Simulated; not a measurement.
# OsPd2Hf, r2SCAN: a self-consistent calculation at fixed positions

Program: an electronic-structure code (development build), plane waves with its own PAW datasets. The cell is a known structure type with other elements put in, then strained and with its atoms displaced. It was generated, and needn't be a real material.

## Input

Lengths are in Å, energies in eV and positions fractional. Keys for the starting density, mixing and convergence are left out.

```yaml
crystal:
  lattice:
    - [-0.02142, 3.092369, 3.068728]
    - [3.144038, -0.043367, 3.090676]
    - [3.12884, 3.099118, -0.028169]
  atoms:
    - { symbol: Os, position: [0.055975, 0.009096, 0.041238] }
    - { symbol: Pd, position: [0.26319, 0.321641, 0.204575] }
    - { symbol: Pd, position: [0.808475, 0.706642, 0.714771] }
    - { symbol: Hf, position: [0.578372, 0.442176, 0.459244] }
kpoints:
  mp_grid: { grid: [5, 5, 5], shift: [0.5, 0.0, 0.5] }
magnetization:
  spin_polarized: false
scf:
  occupations: { method: gaussian, width: 0.0779 }
  lower_state_search: "off"
hamiltonian:
  pseudopotentials: { kind: paw }
  xc: r2scan
basis:
  ecutwfc: 500
```

## Result

- Free energy: -41101.2789 eV per cell, -10275.3197 eV per atom (its zero depends on the PAW datasets)
- Energy extrapolated to zero smearing: -41101.2740 eV per cell
- Valence electrons: 78
- k-points at the start of the run: 63
- Spin: not polarised

Electrons near each atom are the smooth valence density's integral over a sphere (radii in Å: Os 1.40, Pd 1.40, Hf 1.40). The spheres may overlap, only waves up to 11 Å⁻¹ are summed, and the values aren't ionic charges.

| Atom | Electrons |
|---|---|
| Os 1 | 15.12 |
| Pd 2 | 17.89 |
| Pd 3 | 17.81 |
| Hf 4 | 24.34 |

Long-wave Fourier components of the smooth valence density, as its integral over the cell times exp(-iG·r), in electrons:

| h k l | d, Å | Re | Im |
|---|---|---|---|
| 0 1 0 | 3.633 | -16.7 | -6.74 |
| 0 0 1 | 3.610 | -7.53 | -7.49 |
| 1 0 0 | 3.598 | -3.30 | 4.63 |
| 1 1 1 | 3.566 | -5.88 | -9.40 |
| 0 1 1 | 3.147 | 1.08 | 3.67 |
| 1 0 1 | 3.117 | 1.45 | -10.4 |
| 1 1 0 | 3.094 | 4.06 | 1.16 |
| 1 -1 0 | 2.228 | 29.7 | -14.1 |
| 0 1 -1 | 2.214 | 34.4 | -2.59 |
| 1 0 -1 | 2.208 | 30.8 | -17.5 |
| 1 2 1 | 2.204 | 30.7 | 0.16 |
| 1 1 2 | 2.202 | 32.4 | 3.40 |
| 2 1 1 | 2.178 | 31.5 | -14.5 |
| 0 2 1 | 1.901 | 6.61 | -10.5 |

This state isn't known to be the ground state.
